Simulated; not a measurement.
# Sn2, r2SCAN: a self-consistent calculation at fixed positions

Program: an electronic-structure code (development build), plane waves with its own PAW datasets. The system is an isolated atom, molecule or cluster in a periodic box.

## Input

Lengths are in Å, energies in eV and positions fractional. Keys for the starting density, mixing and convergence are left out.

```yaml
crystal:
  lattice:
    - [12.860416, 0.0, 0.0]
    - [0.0, 11.090491, 0.0]
    - [0.0, 0.0, 11.71785]
  atoms:
    - { symbol: Sn, position: [0.955793, 0.828388, 0.717456] }
    - { symbol: Sn, position: [0.120337, 0.941342, 0.899089] }
kpoints:
  mp_grid: { grid: [1, 1, 1], shift: [0.0, 0.0, 0.0] }
magnetization:
  spin_polarized: false
scf:
  occupations: { method: gaussian, width: 0.0189 }
  lower_state_search: "off"
hamiltonian:
  pseudopotentials: { kind: paw }
  xc: r2scan
basis:
  ecutwfc: 500
```

## Result

- Free energy: -12072.0111 eV per cell, -6036.0055 eV per atom (its zero depends on the PAW datasets)
- Energy extrapolated to zero smearing: -12072.0004 eV per cell
- Valence electrons: 28
- k-points at the start of the run: 1
- Spin: not polarised

Electrons near each atom are the smooth valence density's integral over a sphere (radii in Å: Sn 1.40). The spheres may overlap, only waves up to 11 Å⁻¹ are summed, and the values aren't ionic charges.

| Atom | Electrons |
|---|---|
| Sn 1 | 11.96 |
| Sn 2 | 11.96 |

Long-wave Fourier components of the smooth valence density, as its integral over the cell times exp(-iG·r), in electrons:

| h k l | d, Å | Re | Im |
|---|---|---|---|
| 1 0 0 | 12.860 | 22.7 | -5.55 |
| 0 0 1 | 11.718 | 8.05 | 21.0 |
| 0 1 0 | 11.091 | 18.7 | 16.5 |
| 1 0 1 | 8.662 | 6.81 | 9.83 |
| 1 0 -1 | 8.662 | 3.26 | -25.6 |
| 1 1 0 | 8.399 | 14.6 | 7.67 |
| 1 -1 0 | 8.399 | 14.5 | -20.8 |
| 0 1 1 | 8.055 | -5.35 | 14.3 |
| 0 1 -1 | 8.055 | 22.1 | -11.5 |
| 1 1 1 | 6.826 | -0.38 | 3.18 |
| 1 1 -1 | 6.826 | 17.7 | -15.5 |
| 1 -1 1 | 6.826 | 17.7 | 4.38 |
| 1 -1 -1 | 6.826 | -12.7 | -18.7 |
| 2 0 0 | 6.430 | 11.0 | -5.69 |

This state isn't known to be the ground state.
